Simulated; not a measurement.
# Tl4Nd2Ta2, r2SCAN: a self-consistent calculation at fixed positions

Program: an electronic-structure code (development build), plane waves with its own PAW datasets. The cell is a known structure type with other elements put in, then strained and with its atoms displaced. It was generated, and needn't be a real material.

## Input

Lengths are in Å, energies in eV and positions fractional. Keys for the starting density, mixing and convergence are left out.

```yaml
crystal:
  lattice:
    - [4.421041, 0.109017, 0.081364]
    - [0.109017, 4.608391, 0.05343]
    - [0.174308, 0.114465, 9.956341]
  atoms:
    - { symbol: Tl, position: [0.222955, 0.241831, 0.820157] }
    - { symbol: Tl, position: [0.744438, 0.774831, 0.184376] }
    - { symbol: Nd, position: [0.738354, 0.749862, 0.766236] }
    - { symbol: Nd, position: [0.278937, 0.226113, 0.24052] }
    - { symbol: Tl, position: [0.735064, 0.269991, 0.481629] }
    - { symbol: Tl, position: [0.234686, 0.747586, 0.492457] }
    - { symbol: Ta, position: [0.706338, 0.277339, 0.996002] }
    - { symbol: Ta, position: [0.21268, 0.750943, 0.981741] }
kpoints:
  mp_grid: { grid: [4, 4, 2], shift: [0.5, 0.0, 0.5] }
magnetization:
  spin_polarized: false
scf:
  occupations: { method: fermi_dirac }
  lower_state_search: standard
hamiltonian:
  pseudopotentials: { kind: paw }
  xc: r2scan
basis:
  ecutwfc: 500
```

## Result

- Free energy: -80406.1723 eV per cell, -10050.7715 eV per atom (its zero depends on the PAW datasets)
- Energy extrapolated to zero smearing: -80405.7548 eV per cell
- Valence electrons: 106
- k-points at the start of the run: 16
- Spin: not polarised

Electrons near each atom are the smooth valence density's integral over a sphere (radii in Å: Tl 1.40, Nd 1.40, Ta 1.40). The spheres may overlap, only waves up to 11 Å⁻¹ are summed, and the values aren't ionic charges.

| Atom | Electrons |
|---|---|
| Tl 1 | 11.65 |
| Tl 2 | 11.56 |
| Nd 3 | 11.61 |
| Nd 4 | 11.60 |
| Tl 5 | 11.33 |
| Tl 6 | 11.33 |
| Ta 7 | 11.11 |
| Ta 8 | 11.12 |

Long-wave Fourier components of the smooth valence density, as its integral over the cell times exp(-iG·r), in electrons:

| h k l | d, Å | Re | Im |
|---|---|---|---|
| 0 0 1 | 9.950 | 12.1 | -0.47 |
| 0 0 2 | 4.975 | 5.92 | 7.31 |
| 0 1 0 | 4.604 | 0.52 | 0.25 |
| 1 0 0 | 4.415 | -1.51 | 0.18 |
| 0 1 1 | 4.213 | -2.20 | -2.07 |
| 0 1 -1 | 4.144 | 3.38 | 2.28 |
| 1 0 1 | 4.089 | 0.15 | 3.20 |
| 1 0 -1 | 3.984 | -0.30 | -2.62 |
| 0 1 2 | 3.416 | 4.29 | -1.12 |
| 1 0 2 | 3.361 | 10.2 | 0.98 |
| 0 1 -2 | 3.343 | -13.2 | 0.86 |
| 0 0 3 | 3.317 | -19.0 | 0.24 |
| 1 1 0 | 3.265 | -0.07 | 1.92 |
| 1 0 -2 | 3.246 | -8.08 | -1.86 |

This state isn't known to be the ground state.
